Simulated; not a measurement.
# Fe2SiMn, PBE: a self-consistent calculation at fixed positions

Program: an electronic-structure code (development build), plane waves with its own PAW datasets. The cell is a known structure type with other elements put in, at an estimated volume, with no exact symmetry. It was generated, and needn't be a real material.

## Input

Lengths are in Å, energies in eV and positions fractional. Keys for the starting density, mixing and convergence are left out.

```yaml
crystal:
  lattice:
    - [0.03471655, 3.01875024, 2.88144948]
    - [3.17288026, 0.0623503, 3.01168275]
    - [3.15502734, 2.9615447, 0.14220574]
  atoms:
    - { symbol: Fe, position: [0.97866717, 0.996125032, 0.021703811], spin: 3.2, spin_axis: [-0.36092, 0.50079, 0.78673] }
    - { symbol: Fe, position: [0.244680323, 0.253302981, 0.244441987], spin: 3.2, spin_axis: [0.49261, -0.32281, -0.80817] }
    - { symbol: Si, position: [0.527748745, 0.47434307, 0.501573454] }
    - { symbol: Mn, position: [0.735626769, 0.743154168, 0.748975317], spin: 3.6, spin_axis: [-0.59992, 0.12886, 0.78961] }
kpoints:
  mp_grid: { grid: [5, 5, 5], shift: [0.0, 0.0, 0.5] }
magnetization:
  noncollinear: true
  spin_orbit: false
scf:
  occupations: { method: methfessel_paxton, width: 0.0316 }
hamiltonian:
  pseudopotentials: { kind: paw }
  xc: pbe
basis:
  ecutwfc: 420
```

## Result

The moments were held by a constraint that the input above leaves out: spin_locking {"lock_directions": true}.

- Free energy: -13495.3622 eV per cell, -3373.8405 eV per atom (its zero depends on the PAW datasets)
- Energy extrapolated to zero smearing: -13495.3622 eV per cell
- Valence electrons: 51
- k-points at the start of the run: 125
- Spin: spinor wavefunctions
- Total spin moment of the cell: about (-1.2, 0.7, 1.9) μB

Electrons near each atom are the smooth valence density's integral over a sphere (radii in Å: Fe 1.40, Si 1.40, Mn 1.40). The spheres may overlap, only waves up to 11 Å⁻¹ are summed, and the values aren't ionic charges. The spin moments are the program's own, under a smooth weight round each atom that overlaps its neighbours', so an atom can show some of a neighbour's spin and they needn't add up to the total.

| Atom | Electrons | Spin moment (x, y, z), μB |
|---|---|---|
| Fe 1 | 15.67 | -0.71, 0.98, 1.54 |
| Fe 2 | 15.70 | 0.89, -0.58, -1.46 |
| Si 3 | 3.46 | -0.01, 0.01, 0.02 |
| Mn 4 | 14.60 | -1.27, 0.28, 1.67 |

Long-wave Fourier components of the smooth valence density, as the integral over the cell of the density times exp(-iG·r), in electrons:

| h k l | d, Å | Re | Im |
|---|---|---|---|
| 1 1 1 | 3.540 | 11.9 | 1.44 |
| 0 1 0 | 3.477 | 10.1 | -0.99 |
| 1 0 0 | 3.413 | 10.1 | 0.85 |
| 0 0 1 | 3.366 | 11.0 | -2.66 |
| 0 1 1 | 3.145 | -9.61 | -1.83 |
| 1 0 1 | 2.958 | -9.27 | -2.03 |
| 1 1 0 | 2.872 | -9.25 | 0.26 |
| 1 2 1 | 2.178 | 26.3 | 2.16 |
| 1 1 2 | 2.158 | 26.0 | 0.88 |
| 1 -1 0 | 2.152 | 26.0 | 1.80 |
| 2 1 1 | 2.084 | 24.9 | 3.82 |
| 1 0 -1 | 2.067 | 24.6 | 2.93 |
| 0 1 -1 | 2.038 | 24.5 | 1.17 |
| 1 2 2 | 1.904 | 7.15 | -1.74 |
